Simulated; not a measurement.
# Te2Rb4O6, r2SCAN: a self-consistent calculation at fixed positions

Program: an electronic-structure code (development build), plane waves with its own PAW datasets. The cell is disordered. It was generated, and needn't be a real material.

## Input

Lengths are in Å, energies in eV and positions fractional. Keys for the starting density, mixing and convergence are left out.

```yaml
crystal:
  lattice:
    - [5.525299, 1.050146, 0.55684]
    - [0.220785, 7.915772, 0.321524]
    - [-0.117485, -0.037441, 6.980533]
  atoms:
    - { symbol: Te, position: [0.793043, 0.960873, 0.138181] }
    - { symbol: Te, position: [0.540565, 0.569905, 0.758384] }
    - { symbol: Rb, position: [0.997758, 0.776052, 0.621508] }
    - { symbol: Rb, position: [0.132722, 0.202207, 0.319607] }
    - { symbol: O, position: [0.470057, 0.340446, 0.537168] }
    - { symbol: O, position: [0.880619, 0.450723, 0.93494] }
    - { symbol: Rb, position: [0.606394, 0.601261, 0.278129] }
    - { symbol: Rb, position: [0.390873, 0.069868, 0.807365] }
    - { symbol: O, position: [0.21022, 0.48844, 0.059895] }
    - { symbol: O, position: [0.626155, 0.233926, 0.288662] }
    - { symbol: O, position: [0.142152, 0.732367, 0.115039] }
    - { symbol: O, position: [0.956711, 0.333334, 0.696309] }
kpoints:
  mp_grid: { grid: [3, 3, 3], shift: [0.5, 0.0, 0.5] }
magnetization:
  spin_polarized: false
scf:
  occupations: { method: fermi_dirac }
  lower_state_search: "off"
hamiltonian:
  pseudopotentials: { kind: paw }
  xc: r2scan
basis:
  ecutwfc: 500
```

## Result

- Free energy: -30498.2188 eV per cell, -2541.5182 eV per atom (its zero depends on the PAW datasets)
- Energy extrapolated to zero smearing: -30498.1042 eV per cell
- Valence electrons: 104
- k-points at the start of the run: 14
- Spin: not polarised

Electrons near each atom are the smooth valence density's integral over a sphere (radii in Å: Te 1.40, Rb 1.40, O 0.95). The spheres may overlap, only waves up to 11 Å⁻¹ are summed, and the values aren't ionic charges.

| Atom | Electrons |
|---|---|
| Te 1 | 14.00 |
| Te 2 | 13.82 |
| Rb 3 | 7.46 |
| Rb 4 | 7.49 |
| O 5 | 5.31 |
| O 6 | 5.26 |
| Rb 7 | 7.49 |
| Rb 8 | 7.46 |
| O 9 | 5.26 |
| O 10 | 5.36 |
| O 11 | 5.34 |
| O 12 | 5.29 |

Long-wave Fourier components of the smooth valence density, as its integral over the cell times exp(-iG·r), in electrons:

| h k l | d, Å | Re | Im |
|---|---|---|---|
| 0 1 0 | 7.736 | -12.2 | -1.09 |
| 0 0 1 | 6.958 | 8.82 | -1.41 |
| 1 0 0 | 5.502 | -3.69 | 9.70 |
| 0 1 1 | 5.219 | 0.14 | -6.70 |
| 0 1 -1 | 5.128 | 4.77 | 23.4 |
| 1 1 0 | 5.022 | 6.90 | 6.14 |
| 1 0 1 | 4.483 | 11.8 | -4.76 |
| 1 1 1 | 4.236 | 13.3 | 3.32 |
| 1 0 -1 | 4.165 | 0.80 | 9.38 |
| 1 -1 0 | 4.088 | 12.6 | 0.84 |
| 1 1 -1 | 3.925 | -21.1 | 6.30 |
| 0 2 0 | 3.868 | 6.85 | -3.44 |
| 1 -1 1 | 3.599 | 0.61 | 9.15 |
| 1 2 0 | 3.542 | -17.0 | 28.0 |

This state isn't known to be the ground state.
